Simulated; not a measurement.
# F6MoNa, a composed functional: a self-consistent calculation at fixed positions

Program: an electronic-structure code (development build), plane waves with its own PAW datasets. The cell is strained, with displaced atoms. It was generated, and needn't be a real material. It carries a charge of +2 e.

## Input

Lengths are in Å, energies in eV and positions fractional. Keys for the starting density, mixing and convergence are left out.

```yaml
crystal:
  lattice:
    - [-0.032848, 4.140784, 4.05973]
    - [4.099671, -0.015793, 4.042676]
    - [4.06818, 4.092239, 0.015698]
  atoms:
    - { symbol: F, position: [0.775162, 0.217015, 0.254049] }
    - { symbol: F, position: [0.230303, 0.778442, 0.237514] }
    - { symbol: F, position: [0.21689, 0.780341, 0.782865] }
    - { symbol: F, position: [0.771035, 0.2806, 0.721125] }
    - { symbol: F, position: [0.18137, 0.243431, 0.797557] }
    - { symbol: F, position: [0.785525, 0.78686, 0.230924] }
    - { symbol: Mo, position: [0.018554, 0.001142, 0.96776] }
    - { symbol: Na, position: [0.510148, 0.51974, 0.46105] }
kpoints:
  mp_grid: { grid: [2, 2, 2], shift: [0, 0, 0] }
magnetization:
  spin_polarized: false
scf:
  occupations: { method: fermi_dirac }
hamiltonian:
  pseudopotentials: { kind: paw }
  xc:
    exchange: pbe
    correlation: pbe
    exx: [{ coeff: 0.218, omega: 0.447 }, { coeff: 0.09 }]
total_charge: 2
basis:
  ecutwfc: 420
```

## Result

The hybrid ran on the mesh above. Its free energy and density were then corrected to a 4×4×4 mesh, by adding the change that a PBE run showed between the two meshes.

- Free energy: -11294.3650 eV per cell, -1411.7956 eV per atom (its zero depends on the PAW datasets)
- Valence electrons: 63
- k-points at the start of the run: 8
- Spin: not polarised

Electrons near each atom are the smooth valence density's integral over a sphere (radii in Å: F 0.96, Mo 1.40, Na 1.40). The spheres may overlap, only waves up to 11 Å⁻¹ are summed, and the values aren't ionic charges.

| Atom | Electrons |
|---|---|
| F 1 | 6.49 |
| F 2 | 6.57 |
| F 3 | 6.80 |
| F 4 | 6.53 |
| F 5 | 6.81 |
| F 6 | 6.69 |
| Mo 7 | 14.23 |
| Na 8 | 8.48 |

Long-wave Fourier components of the smooth valence density, as the integral over the cell of the density times exp(-iG·r), in electrons:

| h k l | d, Å | Re | Im |
|---|---|---|---|
| 1 0 0 | 4.759 | 10.3 | -0.09 |
| 0 1 0 | 4.732 | 6.52 | 0.79 |
| 1 1 1 | 4.709 | 7.86 | -0.06 |
| 0 0 1 | 4.685 | 5.42 | -0.43 |
| 1 0 1 | 4.124 | 28.4 | -0.38 |
| 0 1 1 | 4.100 | 28.9 | 1.02 |
| 1 1 0 | 4.043 | 29.2 | -4.43 |
| 1 -1 0 | 2.931 | 3.73 | -0.45 |
| 2 1 1 | 2.899 | 5.04 | -0.48 |
| 1 1 2 | 2.885 | 2.80 | 3.46 |
| 1 0 -1 | 2.879 | 4.36 | -8.78 |
| 1 2 1 | 2.878 | 4.21 | 0.01 |
| 0 1 -1 | 2.876 | 3.40 | 0.78 |
| 2 0 1 | 2.497 | 4.72 | -0.78 |

This state isn't known to be the ground state.
